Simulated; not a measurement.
# Ga3Ru3SePd, a composed functional: a self-consistent calculation at fixed positions

Program: an electronic-structure code (development build), plane waves with its own PAW datasets. The cell is a stack of two films. It was generated, and needn't be a real material.

## Input

Lengths are in Å, energies in eV and positions fractional. Keys for the starting density, mixing and convergence are left out.

```yaml
crystal:
  lattice:
    - [3.064762, 0.017096, 0.014666]
    - [0.020608, 3.716022, 0.069753]
    - [0.05457, 0.215307, 11.260115]
  atoms:
    - { symbol: Ga, position: [0.686067, 0.39634, 0.113786] }
    - { symbol: Ga, position: [0.605735, 0.894016, 0.334973] }
    - { symbol: Ga, position: [0.589257, 0.360723, 0.538545] }
    - { symbol: Ru, position: [0.149552, 0.84315, 0.091069] }
    - { symbol: Ru, position: [0.13809, 0.426241, 0.326606] }
    - { symbol: Ru, position: [0.204393, 0.897724, 0.537979] }
    - { symbol: Se, position: [0.898678, 0.75998, 0.759522] }
    - { symbol: Pd, position: [0.380408, 0.212714, 0.894381] }
kpoints:
  mp_grid: { grid: [6, 5, 2], shift: [0.5, 0.5, 0.5] }
magnetization:
  spin_polarized: false
scf:
  occupations: { method: fermi_dirac, width: 0.0717 }
  lower_state_search: "off"
hamiltonian:
  pseudopotentials: { kind: paw }
  xc: { exchange: r2scan, correlation: pbesol }
basis:
  ecutwfc: 500
```

## Result

- Free energy: -41557.0185 eV per cell, -5194.6273 eV per atom (its zero depends on the PAW datasets)
- Energy extrapolated to zero smearing: -41556.9561 eV per cell
- Valence electrons: 121
- k-points at the start of the run: 30
- Spin: not polarised

Electrons near each atom are the smooth valence density's integral over a sphere (radii in Å: Ga 1.40, Ru 1.40, Se 1.40, Pd 1.40). The spheres may overlap, only waves up to 11 Å⁻¹ are summed, and the values aren't ionic charges.

| Atom | Electrons |
|---|---|
| Ga 1 | 12.73 |
| Ga 2 | 12.73 |
| Ga 3 | 12.89 |
| Ru 4 | 15.33 |
| Ru 5 | 15.40 |
| Ru 6 | 15.54 |
| Se 7 | 14.89 |
| Pd 8 | 17.09 |

Long-wave Fourier components of the smooth valence density, as its integral over the cell times exp(-iG·r), in electrons:

| h k l | d, Å | Re | Im |
|---|---|---|---|
| 0 0 1 | 11.254 | -3.62 | -8.23 |
| 0 0 2 | 5.627 | 6.11 | 2.79 |
| 0 0 3 | 3.751 | -9.60 | -4.20 |
| 0 1 0 | 3.714 | 2.55 | 2.79 |
| 0 1 1 | 3.567 | -2.03 | 1.25 |
| 0 1 -1 | 3.488 | 1.53 | -13.0 |
| 0 1 2 | 3.155 | 15.2 | -9.26 |
| 1 0 0 | 3.064 | -3.48 | -7.58 |
| 0 1 -2 | 3.047 | -5.30 | -15.5 |
| 1 0 1 | 2.964 | 0.60 | 0.98 |
| 1 0 -1 | 2.950 | 2.48 | -3.29 |
| 0 0 4 | 2.813 | -11.7 | -37.3 |
| 1 0 2 | 2.702 | -5.71 | -18.7 |
| 0 1 3 | 2.691 | 23.3 | 8.91 |

This state isn't known to be the ground state.
